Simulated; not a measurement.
# Rb2CaOsN6, a composed functional: a self-consistent calculation at fixed positions

Program: an electronic-structure code (development build), plane waves with its own PAW datasets. The cell is a known structure type with other elements put in, at an estimated volume. It was generated, and needn't be a real material.

## Input

Lengths are in Å, energies in eV and positions fractional. Keys for the starting density, mixing and convergence are left out.

```yaml
crystal:
  lattice:
    - [0.0, 4.35223226, 4.35223226]
    - [4.35223226, 0.0, 4.35223226]
    - [4.35223226, 4.35223226, 0.0]
  atoms:
    - { symbol: Rb, position: [0.25, 0.25, 0.25] }
    - { symbol: Rb, position: [0.75, 0.75, 0.75] }
    - { symbol: Ca, position: [0.5, 0.5, 0.5] }
    - { symbol: Os, position: [0.0, 0.0, 0.0] }
    - { symbol: "N", position: [0.767, 0.233, 0.233] }
    - { symbol: "N", position: [0.233, 0.767, 0.233] }
    - { symbol: "N", position: [0.233, 0.767, 0.767] }
    - { symbol: "N", position: [0.767, 0.233, 0.767] }
    - { symbol: "N", position: [0.233, 0.233, 0.767] }
    - { symbol: "N", position: [0.767, 0.767, 0.233] }
kpoints:
  mp_grid: { grid: [4, 4, 4], shift: [0.0, 0.0, 0.0] }
magnetization:
  spin_polarized: false
scf:
  occupations: { method: cold, width: 0.2568 }
  lower_state_search: "off"
hamiltonian:
  pseudopotentials: { kind: paw }
  xc: { exchange: { b88: 0.31, rpbe: 0.69 }, correlation: lda }
basis:
  ecutwfc: 420
```

## Result

- Free energy: -22315.0734 eV per cell, -2231.5073 eV per atom (its zero depends on the PAW datasets)
- Energy extrapolated to zero smearing: -22315.0748 eV per cell
- Valence electrons: 74
- k-points at the start of the run: 8
- Spin: not polarised

Electrons near each atom are the smooth valence density's integral over a sphere (radii in Å: Rb 1.40, Ca 1.40, Os 1.40, N 1.02). The spheres may overlap, only waves up to 11 Å⁻¹ are summed, and the values aren't ionic charges.

| Atom | Electrons |
|---|---|
| Rb 1 | 7.52 |
| Rb 2 | 7.52 |
| Ca 3 | 8.81 |
| Os 4 | 15.20 |
| N 5 | 4.60 |
| N 6 | 4.60 |
| N 7 | 4.60 |
| N 8 | 4.60 |
| N 9 | 4.60 |
| N 10 | 4.60 |

Long-wave Fourier components of the smooth valence density, as its integral over the cell times exp(-iG·r), in electrons:

| h k l | d, Å | Re | Im |
|---|---|---|---|
| 0 1 0 | 5.026 | 7.55 | 0.00 |
| 1 0 0 | 5.026 | 7.55 | 0.00 |
| 1 1 1 | 5.026 | 7.55 | 0.00 |
| 0 0 1 | 5.026 | 7.55 | 0.00 |
| 0 1 1 | 4.352 | 15.7 | 0.00 |
| 1 0 1 | 4.352 | 15.7 | 0.00 |
| 1 1 0 | 4.352 | 15.7 | 0.00 |
| 1 1 2 | 3.078 | 17.0 | 0.00 |
| 1 -1 0 | 3.078 | 17.0 | 0.00 |
| 0 1 -1 | 3.078 | 17.0 | 0.00 |
| 1 0 -1 | 3.078 | 17.0 | 0.00 |
| 1 2 1 | 3.078 | 17.0 | 0.00 |
| 2 1 1 | 3.078 | 17.0 | 0.00 |
| 0 1 2 | 2.624 | 1.97 | 0.00 |

This state isn't known to be the ground state.
